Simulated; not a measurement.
# Ba2CuBrO2, r2SCAN with spin-orbit coupling: a self-consistent calculation at fixed positions

Program: an electronic-structure code (development build), plane waves with its own PAW datasets. The cell is strained, with displaced atoms. It was generated, and needn't be a real material.

## Input

Lengths are in Å, energies in eV and positions fractional. Keys for the starting density, mixing and convergence are left out.

```yaml
crystal:
  lattice:
    - [4.224446, -0.033145, -0.006259]
    - [-2.140927, 3.667744, 0.011699]
    - [-2.136127, 1.256296, 9.693935]
  atoms:
    - { symbol: Ba, position: [0.734195, 0.257199, 0.252571] }
    - { symbol: Ba, position: [0.288373, 0.737429, 0.750572] }
    - { symbol: Cu, position: [0.523119, 0.478974, 0.510228], spin: 1, spin_axis: [-0.21349, 0.12556, 0.96884] }
    - { symbol: Br, position: [0.996743, 0.010378, 0.995947] }
    - { symbol: O, position: [0.426195, 0.540605, 0.328169] }
    - { symbol: O, position: [0.548856, 0.437372, 0.665566] }
kpoints:
  mp_grid: { grid: [5, 5, 2], shift: [0.5, 0.5, 0.0] }
magnetization:
  noncollinear: true
  spin_orbit: true
scf:
  occupations: { method: fermi_dirac }
hamiltonian:
  pseudopotentials: { kind: paw_fr }
  xc: r2scan
basis:
  ecutwfc: 500
```

## Result

- Free energy: -22465.1967 eV per cell, -3744.1994 eV per atom (its zero depends on the PAW datasets)
- Energy extrapolated to zero smearing: -22465.1967 eV per cell
- Valence electrons: 58
- k-points at the start of the run: 50
- Spin: spinor wavefunctions, with every site's spin moment under 0.01 μB

Electrons near each atom are the smooth valence density's integral over a sphere (radii in Å: Ba 1.40, Cu 1.40, Br 1.40, O 0.95). The spheres may overlap, only waves up to 11 Å⁻¹ are summed, and the values aren't ionic charges.

| Atom | Electrons |
|---|---|
| Ba 1 | 7.40 |
| Ba 2 | 7.40 |
| Cu 3 | 20.48 |
| Br 4 | 6.14 |
| O 5 | 5.74 |
| O 6 | 6.00 |

Long-wave Fourier components of the smooth valence density, as its integral over the cell times exp(-iG·r), in electrons:

| h k l | d, Å | Re | Im |
|---|---|---|---|
| 0 0 1 | 9.688 | -17.8 | 1.21 |
| 0 0 2 | 4.844 | 3.50 | -1.86 |
| 1 -1 -1 | 3.655 | -18.8 | 3.51 |
| 0 1 0 | 3.620 | -21.8 | -3.00 |
| 1 0 0 | 3.604 | -22.5 | 1.72 |
| 1 -1 0 | 3.565 | 17.6 | -3.09 |
| 0 1 1 | 3.545 | 17.7 | 1.52 |
| 1 0 -1 | 3.523 | 18.2 | -0.31 |
| 1 -1 -2 | 3.290 | 27.7 | -2.73 |
| 0 1 -1 | 3.256 | 27.8 | 2.91 |
| 1 0 1 | 3.248 | 27.0 | -3.46 |
| 0 0 3 | 3.229 | -1.71 | 3.73 |
| 1 -1 1 | 3.103 | -10.5 | 5.50 |
| 0 1 2 | 3.098 | -8.97 | 0.13 |

This state isn't known to be the ground state.
